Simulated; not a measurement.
# BaSm2NiCl5, a composed functional: a self-consistent calculation at fixed positions

Program: an electronic-structure code (development build), plane waves with its own PAW datasets. The cell is a known structure type with other elements put in, then strained and with its atoms displaced. It was generated, and needn't be a real material.

## Input

Lengths are in Å, energies in eV and positions fractional. Keys for the starting density, mixing and convergence are left out.

```yaml
crystal:
  lattice:
    - [0.020117, 6.80088, 0.022255]
    - [4.37434, 0.013033, -0.010126]
    - [2.212606, 3.385061, -6.659098]
  atoms:
    - { symbol: Ba, position: [0.002025, 0.988833, 0.989938] }
    - { symbol: Sm, position: [0.70911, 0.201989, 0.584783], spin: 5.0 }
    - { symbol: Sm, position: [0.298843, 0.795221, 0.401433], spin: 5.0 }
    - { symbol: Ni, position: [0.49048, 0.49758, 0.006884], spin: 2.0 }
    - { symbol: Cl, position: [0.122313, 0.359356, 0.292013] }
    - { symbol: Cl, position: [0.578305, 0.351327, 0.300432] }
    - { symbol: Cl, position: [0.885288, 0.656415, 0.699868] }
    - { symbol: Cl, position: [0.405793, 0.64548, 0.70331] }
    - { symbol: Cl, position: [0.501469, 0.995173, 0.011499] }
kpoints:
  mp_grid: { grid: [3, 4, 3], shift: [0.5, 0.5, 0.0] }
magnetization:
  spin_polarized: true
scf:
  occupations: { method: fermi_dirac }
hamiltonian:
  pseudopotentials: { kind: paw }
  xc: { exchange: pbe, correlation: pbe }
basis:
  ecutwfc: 420
```

## Result

- Free energy: -33688.5403 eV per cell, -3743.1711 eV per atom (its zero depends on the PAW datasets)
- Energy extrapolated to zero smearing: -33688.2823 eV per cell
- Valence electrons: 95
- k-points at the start of the run: 18
- Spin: collinear
- Total spin moment of the cell: about 12.4 μB

Electrons near each atom are the smooth valence density's integral over a sphere (radii in Å: Ba 1.40, Sm 1.40, Ni 1.38, Cl 1.28). The spheres may overlap, only waves up to 11 Å⁻¹ are summed, and the values aren't ionic charges. The spin moments are the program's own, from other spheres that don't overlap.

| Atom | Electrons | Spin moment, μB |
|---|---|---|
| Ba 1 | 7.35 | 0.07 |
| Sm 2 | 13.94 | 5.69 |
| Sm 3 | 13.98 | 5.64 |
| Ni 4 | 17.86 | -0.15 |
| Cl 5 | 6.37 | 0.00 |
| Cl 6 | 6.37 | 0.00 |
| Cl 7 | 6.34 | 0.00 |
| Cl 8 | 6.34 | 0.00 |
| Cl 9 | 6.52 | -0.01 |

Long-wave Fourier components of the smooth valence density, as its integral over the cell times exp(-iG·r), in electrons:

| h k l | d, Å | Re | Im |
|---|---|---|---|
| 0 0 1 | 6.665 | 0.36 | -1.74 |
| 1 0 0 | 6.074 | -24.2 | -1.57 |
| 1 0 1 | 6.042 | -24.4 | 0.77 |
| 0 1 1 | 4.162 | -10.6 | 1.41 |
| 0 1 0 | 4.151 | -10.5 | 0.61 |
| 1 0 -1 | 3.731 | 3.10 | -3.61 |
| 1 0 2 | 3.709 | 2.77 | 2.65 |
| 1 1 1 | 3.689 | -4.28 | 0.69 |
| 1 -1 0 | 3.669 | -3.93 | 1.22 |
| 2 0 1 | 3.400 | 26.3 | 0.21 |
| 0 0 2 | 3.333 | 16.9 | -0.79 |
| 1 1 2 | 3.228 | 29.5 | 1.70 |
| 1 1 0 | 3.227 | 29.5 | 1.95 |
| 1 -1 -1 | 3.224 | 29.4 | -0.31 |

This state isn't known to be the ground state. An open f shell has many self-consistent states, and a run often ends in a higher one.
